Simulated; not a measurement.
# Se3Al2Li2, a composed functional: a self-consistent calculation at fixed positions

Program: an electronic-structure code (development build), plane waves with its own PAW datasets. The cell is a crystal's, with a point defect. It was generated, and needn't be a real material.

## Input

Lengths are in Å, energies in eV and positions fractional. Keys for the starting density, mixing and convergence are left out.

```yaml
crystal:
  lattice:
    - [6.302118, 3.590644, -0.004443]
    - [-2.132611, 3.645905, 0.032929]
    - [-0.029591, 0.043127, 6.688926]
  atoms:
    - { symbol: Se, position: [0.296515, 0.008855, 0.170867] }
    - { symbol: Se, position: [0.151692, 0.505607, 0.559552] }
    - { symbol: Se, position: [0.670798, 0.009669, 0.62153] }
    - { symbol: Al, position: [0.149355, 0.539218, 0.963116] }
    - { symbol: Al, position: [0.640574, 0.044753, 0.964422] }
    - { symbol: Li, position: [0.030882, 0.063896, 0.423714] }
    - { symbol: Li, position: [0.502265, 0.466509, 0.404087] }
kpoints:
  mp_grid: { grid: [3, 4, 3], shift: [0.5, 0.5, 0.5] }
magnetization:
  spin_polarized: false
scf:
  occupations: { method: gaussian, width: 0.1864 }
  lower_state_search: "off"
hamiltonian:
  pseudopotentials: { kind: paw }
  xc:
    exchange: { pbe: { weight: 1.0, kappa: 0.486, mu: 0.1355 } }
    correlation: lyp
basis:
  ecutwfc: 420
```

## Result

- Free energy: -17718.7648 eV per cell, -2531.2521 eV per atom (its zero depends on the PAW datasets)
- Energy extrapolated to zero smearing: -17718.7381 eV per cell
- Valence electrons: 60
- k-points at the start of the run: 18
- Spin: not polarised

Electrons near each atom are the smooth valence density's integral over a sphere (radii in Å: Se 1.40, Al 1.40, Li 1.40). The spheres may overlap, only waves up to 11 Å⁻¹ are summed, and the values aren't ionic charges.

| Atom | Electrons |
|---|---|
| Se 1 | 14.91 |
| Se 2 | 14.94 |
| Se 3 | 14.99 |
| Al 4 | 1.63 |
| Al 5 | 1.80 |
| Li 6 | 2.83 |
| Li 7 | 2.42 |

Long-wave Fourier components of the smooth valence density, as its integral over the cell times exp(-iG·r), in electrons:

| h k l | d, Å | Re | Im |
|---|---|---|---|
| 1 0 0 | 7.253 | -2.87 | -13.8 |
| 0 0 1 | 6.688 | -17.9 | 1.20 |
| 1 0 -1 | 4.920 | 11.2 | -6.16 |
| 1 0 1 | 4.914 | -20.7 | -2.07 |
| 0 1 0 | 4.223 | 13.0 | -2.46 |
| 1 -1 0 | 3.668 | -14.3 | 9.16 |
| 1 1 0 | 3.632 | -13.1 | 10.5 |
| 2 0 0 | 3.626 | -17.4 | -17.4 |
| 0 1 1 | 3.596 | 7.52 | -5.63 |
| 0 1 -1 | 3.546 | 9.10 | 7.18 |
| 0 0 2 | 3.344 | 5.71 | -25.7 |
| 1 -1 -1 | 3.235 | 25.4 | -13.6 |
| 1 1 1 | 3.209 | -16.3 | -23.7 |
| 1 -1 1 | 3.197 | -14.4 | -26.3 |

This state isn't known to be the ground state.
